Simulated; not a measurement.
# Nb3Ge6, HSE06: a self-consistent calculation at fixed positions

Program: an electronic-structure code (development build), plane waves with its own PAW datasets. The cell matches entry 4124629 of the Crystallography Open Database, at 1.020 times its volume per atom.

## Input

Lengths are in Å, energies in eV and positions fractional. Keys for the starting density, mixing and convergence are left out.

```yaml
crystal:
  lattice:
    - [2.499765, 4.329717, 0.0]
    - [-2.499765, 4.329717, 0.0]
    - [0.0, 0.0, 6.826783]
  atoms:
    - { symbol: Nb, position: [0.5, 0.5, 0.5] }
    - { symbol: Nb, position: [0.5, 0.0, 0.83333] }
    - { symbol: Nb, position: [0.0, 0.5, 0.16667] }
    - { symbol: Ge, position: [0.16667, 0.16667, 0.5] }
    - { symbol: Ge, position: [0.83333, 0.33334, 0.83333] }
    - { symbol: Ge, position: [0.66666, 0.16667, 0.16667] }
    - { symbol: Ge, position: [0.83333, 0.83333, 0.5] }
    - { symbol: Ge, position: [0.16667, 0.66666, 0.83333] }
    - { symbol: Ge, position: [0.33334, 0.83333, 0.16667] }
kpoints:
  mp_grid: { grid: [3, 3, 2], shift: [0, 0, 0] }
magnetization:
  spin_polarized: false
scf:
  occupations: { method: fermi_dirac }
hamiltonian:
  pseudopotentials: { kind: paw }
  xc: hse06
basis:
  ecutwfc: 420
```

## Result

The hybrid ran on the mesh above. Its free energy and density were then corrected to a 4×4×3 mesh, by adding the change that a PBE run showed between the two meshes.

- Free energy: -39441.5895 eV per cell, -4382.3988 eV per atom (its zero depends on the PAW datasets)
- Valence electrons: 123
- k-points at the start of the run: 6
- Spin: not polarised

Electrons near each atom are the smooth valence density's integral over a sphere (radii in Å: Nb 1.40, Ge 1.40). The spheres may overlap, only waves up to 11 Å⁻¹ are summed, and the values aren't ionic charges.

| Atom | Electrons |
|---|---|
| Nb 1 | 11.30 |
| Nb 2 | 11.30 |
| Nb 3 | 11.30 |
| Ge 4 | 13.09 |
| Ge 5 | 13.09 |
| Ge 6 | 13.09 |
| Ge 7 | 13.09 |
| Ge 8 | 13.09 |
| Ge 9 | 13.09 |

Long-wave Fourier components of the smooth valence density, as its integral over the cell times exp(-iG·r), in electrons:

| h k l | d, Å | Re | Im |
|---|---|---|---|
| 0 1 0 | 4.330 | 2.19 | 0.00 |
| 1 0 0 | 4.330 | 2.19 | 0.00 |
| 1 1 0 | 4.330 | 2.19 | 0.00 |
| 0 1 1 | 3.656 | -2.47 | -4.28 |
| 0 1 -1 | 3.656 | -2.47 | 4.28 |
| 1 0 1 | 3.656 | -2.47 | 4.28 |
| 1 0 -1 | 3.656 | -2.47 | -4.28 |
| 1 1 1 | 3.656 | 4.94 | 0.00 |
| 1 1 -1 | 3.656 | 4.94 | 0.00 |
| 0 1 2 | 2.681 | 3.17 | -5.50 |
| 0 1 -2 | 2.681 | 3.17 | 5.50 |
| 1 0 2 | 2.681 | 3.17 | 5.50 |
| 1 0 -2 | 2.681 | 3.17 | -5.50 |
| 1 1 2 | 2.681 | -6.35 | 0.00 |

This state isn't known to be the ground state.
